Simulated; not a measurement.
# ZrTl3, r2SCAN: a self-consistent calculation at fixed positions

Program: an electronic-structure code (development build), plane waves with its own PAW datasets. The cell is a known structure type with other elements put in, at an estimated volume, with no exact symmetry. It was generated, and needn't be a real material.

## Input

Lengths are in Å, energies in eV and positions fractional. Keys for the starting density, mixing and convergence are left out.

```yaml
crystal:
  lattice:
    - [4.65897462, 0.07470471, 0.06244879]
    - [0.07470471, 4.61635378, -0.06235178]
    - [0.06244879, -0.06235178, 4.41997211]
  atoms:
    - { symbol: Zr, position: [0.99776, 0.970897, 0.999598] }
    - { symbol: Tl, position: [0.006623, 0.505956, 0.492048] }
    - { symbol: Tl, position: [0.495082, 0.013509, 0.50685] }
    - { symbol: Tl, position: [0.511701, 0.527907, 0.964092] }
kpoints:
  mp_grid: { grid: [4, 4, 4], shift: [0.5, 0.0, 0.5] }
magnetization:
  spin_polarized: false
scf:
  occupations: { method: fermi_dirac }
  lower_state_search: "off"
hamiltonian:
  pseudopotentials: { kind: paw }
  xc: r2scan
basis:
  ecutwfc: 500
```

## Result

- Free energy: -38570.3629 eV per cell, -9642.5907 eV per atom (its zero depends on the PAW datasets)
- Energy extrapolated to zero smearing: -38570.3237 eV per cell
- Valence electrons: 51
- k-points at the start of the run: 32
- Spin: not polarised

Electrons near each atom are the smooth valence density's integral over a sphere (radii in Å: Zr 1.40, Tl 1.40). The spheres may overlap, only waves up to 11 Å⁻¹ are summed, and the values aren't ionic charges.

| Atom | Electrons |
|---|---|
| Zr 1 | 9.86 |
| Tl 2 | 11.43 |
| Tl 3 | 11.42 |
| Tl 4 | 11.42 |

Long-wave Fourier components of the smooth valence density, as its integral over the cell times exp(-iG·r), in electrons:

| h k l | d, Å | Re | Im |
|---|---|---|---|
| 1 0 0 | 4.656 | -1.14 | 0.13 |
| 0 1 0 | 4.613 | -1.18 | 2.81 |
| 0 0 1 | 4.417 | -1.40 | 2.06 |
| 1 1 0 | 3.332 | -1.53 | 0.45 |
| 1 0 1 | 3.251 | -1.10 | -1.18 |
| 0 1 -1 | 3.237 | -0.73 | 3.75 |
| 1 -1 0 | 3.224 | -1.31 | -1.16 |
| 1 0 -1 | 3.160 | -0.89 | 3.44 |
| 0 1 1 | 3.146 | -1.26 | 1.82 |
| 1 1 -1 | 2.660 | 22.2 | -2.60 |
| 1 1 1 | 2.660 | 22.9 | 0.12 |
| 1 -1 1 | 2.655 | 22.5 | 1.80 |
| 1 -1 -1 | 2.557 | 21.5 | -0.93 |
| 2 0 0 | 2.328 | 18.8 | -0.72 |

This state isn't known to be the ground state.
